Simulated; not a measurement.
# Cr2O6Er2, a composed functional: a self-consistent calculation at fixed positions

Program: an electronic-structure code (development build), plane waves with its own PAW datasets. The cell is a known structure type with other elements put in, then strained and with its atoms displaced. It was generated, and needn't be a real material.

## Input

Lengths are in Å, energies in eV and positions fractional. Keys for the starting density, mixing and convergence are left out.

```yaml
crystal:
  lattice:
    - [2.650183, 1.46477, 4.157355]
    - [-2.673428, 1.516867, 4.15311]
    - [0.033495, -3.031914, 4.17326]
  atoms:
    - { symbol: Cr, position: [0.021174, 0.969328, 0.018182] }
    - { symbol: Cr, position: [0.443993, 0.502282, 0.509306] }
    - { symbol: O, position: [0.714084, 0.783852, 0.223637] }
    - { symbol: O, position: [0.241869, 0.813084, 0.719927] }
    - { symbol: O, position: [0.783123, 0.308606, 0.690382] }
    - { symbol: O, position: [0.26286, 0.262562, 0.754174] }
    - { symbol: O, position: [0.798489, 0.268814, 0.183608] }
    - { symbol: O, position: [0.257483, 0.805101, 0.20774] }
    - { symbol: Er, position: [0.21268, 0.221727, 0.297379] }
    - { symbol: Er, position: [0.763371, 0.749341, 0.740574] }
kpoints:
  mp_grid: { grid: [4, 4, 4], shift: [0.5, 0.5, 0.5] }
magnetization:
  spin_polarized: false
scf:
  occupations: { method: fermi_dirac }
  lower_state_search: "off"
hamiltonian:
  pseudopotentials: { kind: paw }
  xc: { exchange: { rpw86: 0.27, b88: 0.73 }, correlation: pbe }
basis:
  ecutwfc: 420
```

## Result

- Free energy: -34457.1098 eV per cell, -3445.7110 eV per atom (its zero depends on the PAW datasets)
- Energy extrapolated to zero smearing: -34456.5293 eV per cell
- Valence electrons: 108
- k-points at the start of the run: 32
- Spin: not polarised

Electrons near each atom are the smooth valence density's integral over a sphere (radii in Å: Cr 1.40, O 0.95, Er 1.40). The spheres may overlap, only waves up to 11 Å⁻¹ are summed, and the values aren't ionic charges.

| Atom | Electrons |
|---|---|
| Cr 1 | 16.54 |
| Cr 2 | 15.55 |
| O 3 | 5.76 |
| O 4 | 5.88 |
| O 5 | 5.75 |
| O 6 | 5.97 |
| O 7 | 5.80 |
| O 8 | 5.98 |
| Er 9 | 20.27 |
| Er 10 | 20.06 |

Long-wave Fourier components of the smooth valence density, as its integral over the cell times exp(-iG·r), in electrons:

| h k l | d, Å | Re | Im |
|---|---|---|---|
| 0 1 0 | 4.331 | 4.77 | 2.09 |
| 1 0 0 | 4.270 | 7.21 | -5.15 |
| 0 0 1 | 4.263 | -4.67 | 0.34 |
| 1 1 1 | 4.161 | -2.65 | -3.70 |
| 1 0 1 | 3.727 | -3.05 | 3.18 |
| 0 1 1 | 3.681 | -1.51 | -0.60 |
| 1 1 0 | 3.648 | -2.82 | -8.77 |
| 1 -1 0 | 2.661 | 34.9 | -1.29 |
| 0 1 -1 | 2.646 | 34.7 | 10.9 |
| 1 0 -1 | 2.601 | 32.7 | 7.81 |
| 1 2 1 | 2.581 | 33.7 | 6.76 |
| 1 1 2 | 2.578 | 34.3 | -3.95 |
| 2 1 1 | 2.570 | 32.8 | 6.61 |
| 1 -1 1 | 2.277 | 0.49 | -4.03 |

This state isn't known to be the ground state.
